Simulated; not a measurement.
# Cu2ZnSnS4, a composed functional: a self-consistent calculation at fixed positions

Program: an electronic-structure code (development build), plane waves with its own PAW datasets. The cell matches entry 4328658 of the Crystallography Open Database, at 0.979 times its volume per atom.

## Input

Lengths are in Å, energies in eV and positions fractional. Keys for the starting density, mixing and convergence are left out.

```yaml
crystal:
  lattice:
    - [-2.69755153, 2.69755153, 5.38577068]
    - [2.69755153, -2.69755153, 5.38577068]
    - [2.69755153, 2.69755153, -5.38577068]
  atoms:
    - { symbol: Cu, position: [0.0, 0.0, 0.0] }
    - { symbol: Cu, position: [0.75, 0.25, 0.5] }
    - { symbol: Zn, position: [0.25, 0.75, 0.5] }
    - { symbol: Sn, position: [0.5, 0.5, 0.0] }
    - { symbol: S, position: [0.37161, 0.88441, 0.9996] }
    - { symbol: S, position: [0.11559, 0.11519, 0.4872] }
    - { symbol: S, position: [0.88481, 0.37201, 0.0004] }
    - { symbol: S, position: [0.62799, 0.62839, 0.5128] }
kpoints:
  mp_grid: { grid: [4, 4, 5], shift: [0.0, 0.0, 0.0] }
magnetization:
  spin_polarized: false
scf:
  occupations: { method: tetrahedron }
  lower_state_search: "off"
hamiltonian:
  pseudopotentials: { kind: paw }
  xc:
    exchange: { pbe: { weight: 1.0, kappa: 0.751, mu: 0.2007 } }
    correlation: pbe
basis:
  ecutwfc: 420
```

## Result

- Free energy: -26146.1883 eV per cell, -3268.2735 eV per atom (its zero depends on the PAW datasets)
- Valence electrons: 88
- k-points at the start of the run: 42
- Spin: not polarised

Electrons near each atom are the smooth valence density's integral over a sphere (radii in Å: Cu 1.40, Zn 1.40, Sn 1.40, S 1.32). The spheres may overlap, only waves up to 11 Å⁻¹ are summed, and the values aren't ionic charges.

| Atom | Electrons |
|---|---|
| Cu 1 | 18.74 |
| Cu 2 | 18.75 |
| Zn 3 | 11.56 |
| Sn 4 | 12.46 |
| S 5 | 5.48 |
| S 6 | 5.48 |
| S 7 | 5.48 |
| S 8 | 5.48 |

Long-wave Fourier components of the smooth valence density, as its integral over the cell times exp(-iG·r), in electrons:

| h k l | d, Å | Re | Im |
|---|---|---|---|
| 1 1 -1 | 5.386 | 0.14 | 0.00 |
| 0 1 0 | 4.824 | 6.59 | -6.76 |
| 0 1 -1 | 4.824 | 6.59 | 6.76 |
| 1 0 0 | 4.824 | 6.59 | 6.76 |
| 1 0 -1 | 4.824 | 6.59 | -6.76 |
| 1 -1 0 | 3.815 | 0.17 | 0.00 |
| 0 0 1 | 3.815 | 0.17 | 0.00 |
| 0 2 -1 | 3.113 | 46.5 | 11.2 |
| 1 1 0 | 3.113 | 46.5 | -11.2 |
| 2 0 -1 | 3.113 | 46.5 | 11.2 |
| 1 1 -2 | 3.113 | 46.5 | -11.2 |
| 1 2 -2 | 2.989 | 6.26 | -6.20 |
| 1 2 -1 | 2.989 | 6.26 | 6.20 |
| 2 1 -2 | 2.989 | 6.26 | 6.20 |

This state isn't known to be the ground state.
